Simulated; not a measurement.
# PaNa3F8, r2SCAN: a self-consistent calculation at fixed positions

Program: an electronic-structure code (development build), plane waves with its own PAW datasets. The cell matches entry 4337364 of the Crystallography Open Database, at 1.008 times its volume per atom.

## Input

Lengths are in Å, energies in eV and positions fractional. Keys for the starting density, mixing and convergence are left out.

```yaml
crystal:
  lattice:
    - [0.0, 5.45517, 0.0]
    - [5.45517, 0.0, 0.0]
    - [2.727585, 2.727585, -5.437726]
  atoms:
    - { symbol: Pa, position: [0.0, 0.0, 0.0] }
    - { symbol: Na, position: [0.25, 0.75, 0.5] }
    - { symbol: Na, position: [0.75, 0.25, 0.5] }
    - { symbol: Na, position: [0.5, 0.5, 0.0] }
    - { symbol: F, position: [0.35021, 0.35021, 0.76618] }
    - { symbol: F, position: [0.35021, 0.88361, 0.76618] }
    - { symbol: F, position: [0.88361, 0.88361, 0.76618] }
    - { symbol: F, position: [0.88361, 0.35021, 0.76618] }
    - { symbol: F, position: [0.64979, 0.11639, 0.23382] }
    - { symbol: F, position: [0.64979, 0.64979, 0.23382] }
    - { symbol: F, position: [0.11639, 0.64979, 0.23382] }
    - { symbol: F, position: [0.11639, 0.11639, 0.23382] }
kpoints:
  mp_grid: { grid: [4, 4, 4], shift: [0.0, 0.0, 0.0] }
magnetization:
  spin_polarized: false
scf:
  occupations: { method: gaussian, width: 0.0219 }
  lower_state_search: "off"
hamiltonian:
  pseudopotentials: { kind: paw }
  xc: r2scan
basis:
  ecutwfc: 500
```

## Result

- Free energy: -24621.5736 eV per cell, -2051.7978 eV per atom (its zero depends on the PAW datasets)
- Energy extrapolated to zero smearing: -24621.5736 eV per cell
- Valence electrons: 96
- k-points at the start of the run: 13
- Spin: not polarised

Electrons near each atom are the smooth valence density's integral over a sphere (radii in Å: Pa 1.40, Na 1.40, F 0.96). The spheres may overlap, only waves up to 11 Å⁻¹ are summed, and the values aren't ionic charges.

| Atom | Electrons |
|---|---|
| Pa 1 | 9.74 |
| Na 2 | 8.30 |
| Na 3 | 8.30 |
| Na 4 | 8.30 |
| F 5 | 6.76 |
| F 6 | 6.76 |
| F 7 | 6.76 |
| F 8 | 6.76 |
| F 9 | 6.76 |
| F 10 | 6.76 |
| F 11 | 6.76 |
| F 12 | 6.76 |

Long-wave Fourier components of the smooth valence density, as its integral over the cell times exp(-iG·r), in electrons:

| h k l | d, Å | Re | Im |
|---|---|---|---|
| 0 0 1 | 5.438 | 6.30 | 0.00 |
| 0 1 0 | 4.876 | 4.47 | 0.00 |
| 0 1 1 | 4.876 | 4.47 | 0.00 |
| 1 0 0 | 4.876 | 4.47 | 0.00 |
| 1 0 1 | 4.876 | 4.47 | 0.00 |
| 1 1 1 | 3.857 | -0.22 | 0.00 |
| 1 -1 0 | 3.857 | -0.22 | 0.00 |
| 1 1 0 | 3.146 | 25.5 | 0.00 |
| 1 1 2 | 3.146 | 25.5 | 0.00 |
| 1 -1 1 | 3.146 | 25.5 | 0.00 |
| 1 -1 -1 | 3.146 | 25.5 | 0.00 |
| 0 1 2 | 3.019 | -4.81 | 0.00 |
| 0 1 -1 | 3.019 | -4.81 | 0.00 |
| 1 0 2 | 3.019 | -4.81 | 0.00 |

This state isn't known to be the ground state.
